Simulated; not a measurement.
# Tb2N2, r2SCAN +U: a self-consistent calculation at fixed positions

Program: an electronic-structure code (development build), plane waves with its own PAW datasets. The cell is a known structure type with other elements put in, then strained and with its atoms displaced. It was generated, and needn't be a real material.

## Input

Lengths are in Å, energies in eV and positions fractional. Keys for the starting density, mixing and convergence are left out.

```yaml
crystal:
  lattice:
    - [4.141785, -0.008499, 0.035452]
    - [2.081487, -5.059891, -0.089271]
    - [-0.064928, -0.157189, -7.225975]
  atoms:
    - { symbol: Tb, position: [0.133689, 0.723789, 0.755741], spin: -6.0 }
    - { symbol: Tb, position: [0.850035, 0.266302, 0.246329], spin: 6.0 }
    - { symbol: "N", position: [0.443715, 0.145094, 0.753471], spin: 0.0 }
    - { symbol: "N", position: [0.570424, 0.85115, 0.25538], spin: 0.0 }
kpoints:
  mp_grid: { grid: [5, 4, 3], shift: [0.5, 0.5, 0.5] }
magnetization:
  spin_polarized: true
scf:
  occupations: { method: methfessel_paxton, width: 0.0154 }
hamiltonian:
  pseudopotentials: { kind: paw }
  xc: r2scan
  hubbard:
    projectors: all-electron-ortho-atomic
    sites: [{ species: Tb, l: f, u: 4.95, j: 1.0 }]
basis:
  ecutwfc: 500
```

## Result

- Free energy: -20678.0377 eV per cell, -5169.5094 eV per atom (its zero depends on the PAW datasets)
- Energy extrapolated to zero smearing: -20678.0377 eV per cell
- Valence electrons: 48
- k-points at the start of the run: 30
- Spin: collinear
- Total spin moment of the cell: about 0.3 μB

Electrons near each atom are the smooth valence density's integral over a sphere (radii in Å: Tb 1.40, N 1.02). The spheres may overlap, only waves up to 11 Å⁻¹ are summed, and the values aren't ionic charges. The spin moments are the program's own, from other spheres that don't overlap.

| Atom | Electrons | Spin moment, μB |
|---|---|---|
| Tb 1 | 16.31 | -0.17 |
| Tb 2 | 16.30 | -0.17 |
| N 3 | 4.31 | 0.66 |
| N 4 | 4.31 | 0.66 |

Long-wave Fourier components of the smooth valence density, as the integral over the cell of the density times exp(-iG·r), in electrons:

| h k l | d, Å | Re | Im |
|---|---|---|---|
| 0 0 1 | 7.220 | 0.95 | 0.00 |
| 0 1 0 | 5.052 | 1.63 | -0.06 |
| 0 1 1 | 4.226 | -20.8 | -0.80 |
| 0 1 -1 | 4.058 | 20.0 | 0.74 |
| 1 1 0 | 3.838 | 11.1 | 1.74 |
| 1 0 0 | 3.826 | 9.06 | 1.20 |
| 0 0 2 | 3.610 | -33.7 | 0.78 |
| 1 0 -1 | 3.427 | -21.8 | -1.05 |
| 1 1 -1 | 3.389 | 22.2 | 1.62 |
| 1 1 1 | 3.389 | -21.1 | -1.10 |
| 1 0 1 | 3.336 | 22.4 | 0.66 |
| 0 1 2 | 2.999 | -2.55 | 0.22 |
| 0 1 -2 | 2.879 | 0.33 | -0.08 |
| 1 0 -2 | 2.669 | -8.65 | -0.85 |

This state isn't known to be the ground state. An open f shell has many self-consistent states, and a run often ends in a higher one.
